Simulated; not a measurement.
# O6H6Y2, PBE: a self-consistent calculation at fixed positions

Program: an electronic-structure code (development build), plane waves with its own PAW datasets. The cell comes from a database entry, at a slightly scaled volume.

## Input

Lengths are in Å, energies in eV and positions fractional. Keys for the starting density, mixing and convergence are left out.

```yaml
crystal:
  lattice:
    - [6.201683, 0.0, 0.0]
    - [-3.100842, 5.37082, 0.0]
    - [0.0, 0.0, 3.510424]
  atoms:
    - { symbol: O, position: [0.3958, 0.3116, 0.25] }
    - { symbol: O, position: [0.0842, 0.3958, 0.75] }
    - { symbol: O, position: [0.6884, 0.0842, 0.25] }
    - { symbol: O, position: [0.6042, 0.6884, 0.75] }
    - { symbol: O, position: [0.9158, 0.6042, 0.25] }
    - { symbol: O, position: [0.3116, 0.9158, 0.75] }
    - { symbol: H, position: [0.258456, 0.143656, 0.25] }
    - { symbol: H, position: [0.1148, 0.258456, 0.75] }
    - { symbol: H, position: [0.856344, 0.1148, 0.25] }
    - { symbol: H, position: [0.741544, 0.856344, 0.75] }
    - { symbol: H, position: [0.8852, 0.741544, 0.25] }
    - { symbol: H, position: [0.143656, 0.8852, 0.75] }
    - { symbol: "Y", position: [0.33333, 0.66667, 0.25] }
    - { symbol: "Y", position: [0.66666, 0.33333, 0.75] }
kpoints:
  mp_grid: { grid: [4, 4, 5], shift: [0.0, 0.0, 0.5] }
magnetization:
  spin_polarized: false
scf:
  occupations: { method: fermi_dirac }
  lower_state_search: "off"
hamiltonian:
  pseudopotentials: { kind: paw }
  xc: pbe
basis:
  ecutwfc: 420
```

## Result

- Free energy: -11209.2821 eV per cell, -800.6630 eV per atom (its zero depends on the PAW datasets)
- Energy extrapolated to zero smearing: -11209.2821 eV per cell
- Valence electrons: 64
- k-points at the start of the run: 12
- Spin: not polarised

Electrons near each atom are the smooth valence density's integral over a sphere (radii in Å: O 0.95, H 0.66, Y 1.40). The spheres may overlap, only waves up to 11 Å⁻¹ are summed, and the values aren't ionic charges.

| Atom | Electrons |
|---|---|
| O 1 | 5.89 |
| O 2 | 5.89 |
| O 3 | 5.89 |
| O 4 | 5.89 |
| O 5 | 5.89 |
| O 6 | 5.89 |
| H 7 | 1.09 |
| H 8 | 1.09 |
| H 9 | 1.09 |
| H 10 | 1.09 |
| H 11 | 1.09 |
| H 12 | 1.09 |
| Y 13 | 8.91 |
| Y 14 | 8.91 |

Long-wave Fourier components of the smooth valence density, as its integral over the cell times exp(-iG·r), in electrons:

| h k l | d, Å | Re | Im |
|---|---|---|---|
| 0 1 0 | 5.371 | -9.82 | 0.00 |
| 1 -1 0 | 5.371 | -9.82 | 0.00 |
| 1 0 0 | 5.371 | -9.82 | 0.00 |
| 1 -2 0 | 3.101 | -0.13 | 0.00 |
| 1 1 0 | 3.101 | -0.13 | 0.00 |
| 2 -1 0 | 3.101 | -0.13 | 0.00 |
| 0 1 1 | 2.938 | 1.08 | 0.00 |
| 0 1 -1 | 2.938 | -1.08 | 0.00 |
| 1 0 1 | 2.938 | -1.08 | 0.00 |
| 1 0 -1 | 2.938 | 1.08 | 0.00 |
| 1 -1 1 | 2.938 | 1.08 | 0.00 |
| 1 -1 -1 | 2.938 | -1.08 | 0.00 |
| 0 2 0 | 2.685 | -5.59 | 0.00 |
| 2 -2 0 | 2.685 | -5.59 | 0.00 |

This state isn't known to be the ground state.
